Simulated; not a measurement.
# Dy, BLYP: a self-consistent calculation at fixed positions

Program: an electronic-structure code (development build), plane waves with its own PAW datasets. The cell is a known structure type with other elements put in, at an estimated volume. It was generated, and needn't be a real material.

## Input

Lengths are in Å, energies in eV and positions fractional. Keys for the starting density, mixing and convergence are left out.

```yaml
crystal:
  lattice:
    - [-1.820335, 1.820335, 1.820335]
    - [1.820335, -1.820335, 1.820335]
    - [1.820335, 1.820335, -1.820335]
  atoms:
    - { symbol: Dy, position: [0.0, 0.0, 0.0] }
kpoints:
  mp_grid: { grid: [7, 7, 7], shift: [0.0, 0.0, 0.0] }
magnetization:
  spin_polarized: false
scf:
  occupations: { method: fermi_dirac, width: 0.014 }
  lower_state_search: "off"
hamiltonian:
  pseudopotentials: { kind: paw }
  xc: blyp
basis:
  ecutwfc: 420
```

## Result

- Free energy: -10623.2960 eV per cell, -10623.2960 eV per atom (its zero depends on the PAW datasets)
- Energy extrapolated to zero smearing: -10623.2872 eV per cell
- Valence electrons: 20
- k-points at the start of the run: 20
- Spin: not polarised

Electrons near each atom are the smooth valence density's integral over a sphere (radii in Å: Dy 1.40). The spheres may overlap, only waves up to 11 Å⁻¹ are summed, and the values aren't ionic charges.

| Atom | Electrons |
|---|---|
| Dy 1 | 18.19 |

Long-wave Fourier components of the smooth valence density, as its integral over the cell times exp(-iG·r), in electrons:

| h k l | d, Å | Re | Im |
|---|---|---|---|
| 1 0 0 | 2.574 | 11.2 | 0.00 |
| 0 0 1 | 2.574 | 11.2 | 0.00 |
| 0 1 0 | 2.574 | 11.2 | 0.00 |
| 0 1 -1 | 2.574 | 11.2 | 0.00 |
| 1 0 -1 | 2.574 | 11.2 | 0.00 |
| 1 -1 0 | 2.574 | 11.2 | 0.00 |
| 1 1 -1 | 1.820 | 7.70 | 0.00 |
| 1 -1 1 | 1.820 | 7.70 | 0.00 |
| 1 -1 -1 | 1.820 | 7.70 | 0.00 |
| 0 1 -2 | 1.486 | 5.37 | 0.00 |
| 0 2 -1 | 1.486 | 5.37 | 0.00 |
| 1 0 1 | 1.486 | 5.37 | 0.00 |
| 1 1 0 | 1.486 | 5.37 | 0.00 |
| 0 1 1 | 1.486 | 5.37 | 0.00 |

A later search on this cell and these settings reached a state 37 meV per atom lower, so the state above isn't the ground state.
